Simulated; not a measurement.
# Pt2Sn2Dy2, r2SCAN: a self-consistent calculation at fixed positions

Program: an electronic-structure code (development build), plane waves with its own PAW datasets. The cell is a known structure type with other elements put in, then strained and with its atoms displaced. It was generated, and needn't be a real material.

## Input

Lengths are in Å, energies in eV and positions fractional. Keys for the starting density, mixing and convergence are left out.

```yaml
crystal:
  lattice:
    - [4.741383, -0.051227, 0.116135]
    - [-2.415056, 3.96706, -0.030475]
    - [0.182125, 0.049965, 7.329935]
  atoms:
    - { symbol: Pt, position: [0.660303, 0.323204, 0.297425] }
    - { symbol: Pt, position: [0.33239, 0.675166, 0.792577] }
    - { symbol: Sn, position: [0.714207, 0.339289, 0.710386] }
    - { symbol: Sn, position: [0.375779, 0.695901, 0.233012] }
    - { symbol: Dy, position: [0.95269, 0.949963, 0.005723] }
    - { symbol: Dy, position: [0.991883, 0.971346, 0.494616] }
kpoints:
  mp_grid: { grid: [5, 5, 3], shift: [0.0, 0.5, 0.5] }
magnetization:
  spin_polarized: false
scf:
  occupations: { method: gaussian, width: 0.0123 }
  lower_state_search: standard
hamiltonian:
  pseudopotentials: { kind: paw }
  xc: r2scan
basis:
  ecutwfc: 500
```

## Result

- Free energy: -58382.8229 eV per cell, -9730.4705 eV per atom (its zero depends on the PAW datasets)
- Energy extrapolated to zero smearing: -58382.8227 eV per cell
- Valence electrons: 104
- k-points at the start of the run: 38
- Spin: not polarised

Electrons near each atom are the smooth valence density's integral over a sphere (radii in Å: Pt 1.40, Sn 1.40, Dy 1.40). The spheres may overlap, only waves up to 11 Å⁻¹ are summed, and the values aren't ionic charges.

| Atom | Electrons |
|---|---|
| Pt 1 | 17.09 |
| Pt 2 | 17.04 |
| Sn 3 | 12.44 |
| Sn 4 | 12.47 |
| Dy 5 | 17.82 |
| Dy 6 | 17.86 |

Long-wave Fourier components of the smooth valence density, as its integral over the cell times exp(-iG·r), in electrons:

| h k l | d, Å | Re | Im |
|---|---|---|---|
| 0 0 1 | 7.323 | -2.24 | -1.44 |
| 1 -1 0 | 4.101 | 3.91 | -0.46 |
| 1 0 0 | 4.020 | 5.91 | 7.61 |
| 0 1 0 | 3.940 | 8.07 | 8.21 |
| 0 0 2 | 3.661 | -10.7 | 7.08 |
| 1 -1 1 | 3.633 | -4.29 | 6.29 |
| 1 0 1 | 3.600 | 5.04 | -1.51 |
| 1 -1 -1 | 3.525 | 6.97 | 13.8 |
| 0 1 1 | 3.491 | -4.28 | 8.06 |
| 1 0 -1 | 3.452 | -5.87 | -9.37 |
| 0 1 -1 | 3.449 | 5.34 | 13.5 |
| 1 -1 2 | 2.780 | 40.2 | -6.42 |
| 1 0 2 | 2.776 | 41.0 | -0.28 |
| 0 1 2 | 2.702 | 34.8 | 1.84 |

This state isn't known to be the ground state.
